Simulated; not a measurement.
# F12Sb2Mn, a composed functional: a self-consistent calculation at fixed positions

Program: an electronic-structure code (development build), plane waves with its own PAW datasets. The cell is strained, with displaced atoms. It was generated, and needn't be a real material.

## Input

Lengths are in Å, energies in eV and positions fractional. Keys for the starting density, mixing and convergence are left out.

```yaml
crystal:
  lattice:
    - [5.147087, 0.025303, -0.094034]
    - [2.570076, 4.795493, -0.149319]
    - [-0.012623, 2.442407, 8.427321]
  atoms:
    - { symbol: F, position: [0.96815, 0.217403, 0.583241], spin: 0.6 }
    - { symbol: F, position: [0.075145, 0.735685, 0.434569], spin: 0.6 }
    - { symbol: F, position: [0.984488, 0.254036, 0.87782], spin: 0.6 }
    - { symbol: F, position: [0.012443, 0.788184, 0.120078], spin: 0.6 }
    - { symbol: Sb, position: [0.223577, 0.989489, 0.758058], spin: 0.6 }
    - { symbol: Sb, position: [0.779192, 0.989387, 0.249421], spin: 0.6 }
    - { symbol: F, position: [0.532641, 0.802653, 0.93809], spin: 0.6 }
    - { symbol: F, position: [0.466291, 0.261634, 0.070248], spin: 0.6 }
    - { symbol: Mn, position: [0.492634, 0.547169, 0.503841], spin: -2.47 }
    - { symbol: F, position: [0.461288, 0.788559, 0.618556], spin: 0.6 }
    - { symbol: F, position: [0.523646, 0.244448, 0.366226], spin: 0.6 }
    - { symbol: F, position: [0.078008, 0.755403, 0.786632], spin: 0.6 }
    - { symbol: F, position: [0.929039, 0.260062, 0.17445], spin: 0.6 }
    - { symbol: F, position: [0.427506, 0.229134, 0.711965], spin: 0.6 }
    - { symbol: F, position: [0.575507, 0.78477, 0.313841], spin: 0.6 }
kpoints:
  mp_grid: { grid: [4, 4, 2], shift: [0.0, 0.0, 0.5] }
magnetization:
  spin_polarized: true
scf:
  occupations: { method: fermi_dirac, width: 0.0147 }
hamiltonian:
  pseudopotentials: { kind: paw }
  xc:
    exchange: { pbe: { weight: 1.0, kappa: 1.074, mu: 0.2556 } }
    correlation: pbesol
basis:
  ecutwfc: 420
```

## Result

- Free energy: -26750.5233 eV per cell, -1783.3682 eV per atom (its zero depends on the PAW datasets)
- Valence electrons: 129
- Spin: collinear
- Total spin moment of the cell: about -5.0 μB

Electrons near each atom are the smooth valence density's integral over a sphere (radii in Å: F 0.96, Sb 1.40, Mn 1.40). The spheres may overlap, only waves up to 11 Å⁻¹ are summed, and the values aren't ionic charges. The spin moments are the program's own, from other spheres that don't overlap.

| Atom | Electrons | Spin moment, μB |
|---|---|---|
| F 1 | 6.86 | -0.02 |
| F 2 | 6.81 | -0.04 |
| F 3 | 6.71 | 0.00 |
| F 4 | 6.76 | -0.01 |
| Sb 5 | 14.75 | 0.00 |
| Sb 6 | 14.23 | -0.01 |
| F 7 | 6.70 | -0.01 |
| F 8 | 6.69 | -0.01 |
| Mn 9 | 14.67 | -3.73 |
| F 10 | 6.89 | -0.06 |
| F 11 | 6.77 | -0.02 |
| F 12 | 6.83 | 0.00 |
| F 13 | 6.68 | -0.01 |
| F 14 | 6.72 | -0.03 |
| F 15 | 6.80 | -0.04 |

Long-wave Fourier components of the smooth valence density, as the integral over the cell of the density times exp(-iG·r), in electrons:

| h k l | d, Å | Re | Im |
|---|---|---|---|
| 0 0 1 | 8.476 | -11.8 | 1.22 |
| 0 1 0 | 4.622 | 17.9 | 4.10 |
| 0 1 1 | 4.585 | 12.3 | -5.49 |
| 1 1 0 | 4.515 | 17.5 | -2.23 |
| 1 0 0 | 4.479 | -8.73 | -2.89 |
| 0 0 2 | 4.238 | -12.3 | -1.60 |
| 1 0 -1 | 4.215 | -14.3 | 1.06 |
| 1 1 1 | 4.178 | 14.1 | 2.81 |
| 1 1 -1 | 3.816 | -40.3 | 1.60 |
| 1 0 1 | 3.747 | 42.7 | 3.36 |
| 0 1 -1 | 3.679 | 10.9 | -7.80 |
| 0 1 2 | 3.624 | -39.1 | 3.90 |
| 1 0 -2 | 3.323 | -13.1 | 2.97 |
| 1 1 2 | 3.273 | 7.76 | -9.85 |

This state isn't known to be the ground state.
